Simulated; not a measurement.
# Ba2LaNbO6, PBE: a self-consistent calculation at fixed positions

Program: an electronic-structure code (development build), plane waves with its own PAW datasets. The cell matches entry 7036923 of the Crystallography Open Database, at 1.048 times its volume per atom.

## Input

Lengths are in Å, energies in eV and positions fractional. Keys for the starting density, mixing and convergence are left out.

```yaml
crystal:
  lattice:
    - [1.773845, 3.077483, 4.99486]
    - [1.773845, -3.077483, 4.99486]
    - [3.547852, 0.0, -4.99486]
  atoms:
    - { symbol: Ba, position: [0.2524, 0.2524, 0.7546] }
    - { symbol: Ba, position: [0.7476, 0.7476, 0.2454] }
    - { symbol: La, position: [0.0, 0.0, 0.0] }
    - { symbol: Nb, position: [0.5, 0.5, 0.5] }
    - { symbol: O, position: [0.281, 0.281, 0.356] }
    - { symbol: O, position: [0.719, 0.719, 0.644] }
    - { symbol: O, position: [0.274, 0.758, 0.7323] }
    - { symbol: O, position: [0.242, 0.726, 0.2677] }
    - { symbol: O, position: [0.726, 0.242, 0.2677] }
    - { symbol: O, position: [0.758, 0.274, 0.7323] }
kpoints:
  mp_grid: { grid: [4, 4, 4], shift: [0.5, 0.5, 0.5] }
magnetization:
  spin_polarized: false
scf:
  occupations: { method: fermi_dirac }
  lower_state_search: "off"
hamiltonian:
  pseudopotentials: { kind: paw }
  xc: pbe
basis:
  ecutwfc: 420
```

## Result

- Free energy: -26120.7963 eV per cell, -2612.0796 eV per atom (its zero depends on the PAW datasets)
- Energy extrapolated to zero smearing: -26120.7963 eV per cell
- Valence electrons: 80
- k-points at the start of the run: 20
- Spin: not polarised

Electrons near each atom are the smooth valence density's integral over a sphere (radii in Å: Ba 1.40, La 1.40, Nb 1.40, O 0.95). The spheres may overlap, only waves up to 11 Å⁻¹ are summed, and the values aren't ionic charges.

| Atom | Electrons |
|---|---|
| Ba 1 | 7.35 |
| Ba 2 | 7.35 |
| La 3 | 8.38 |
| Nb 4 | 12.11 |
| O 5 | 5.71 |
| O 6 | 5.71 |
| O 7 | 5.70 |
| O 8 | 5.70 |
| O 9 | 5.70 |
| O 10 | 5.70 |

Long-wave Fourier components of the smooth valence density, as its integral over the cell times exp(-iG·r), in electrons:

| h k l | d, Å | Re | Im |
|---|---|---|---|
| 0 1 0 | 5.020 | -5.87 | 0.00 |
| 1 0 0 | 5.020 | -5.87 | 0.00 |
| 0 0 1 | 5.015 | -11.4 | 0.00 |
| 1 1 -1 | 4.995 | -6.21 | 0.00 |
| 0 1 -1 | 4.342 | 13.9 | 0.00 |
| 1 0 -1 | 4.342 | 13.9 | 0.00 |
| 1 1 0 | 4.339 | 15.3 | 0.00 |
| 1 -1 0 | 3.078 | 9.04 | 0.00 |
| 0 1 1 | 3.074 | 12.2 | 0.00 |
| 1 0 1 | 3.074 | 12.2 | 0.00 |
| 1 2 -1 | 3.064 | 9.28 | 0.00 |
| 2 1 -1 | 3.064 | 9.28 | 0.00 |
| 1 1 -2 | 3.063 | 6.63 | 0.00 |
| 1 -1 1 | 2.623 | -5.61 | 0.00 |

This state isn't known to be the ground state.
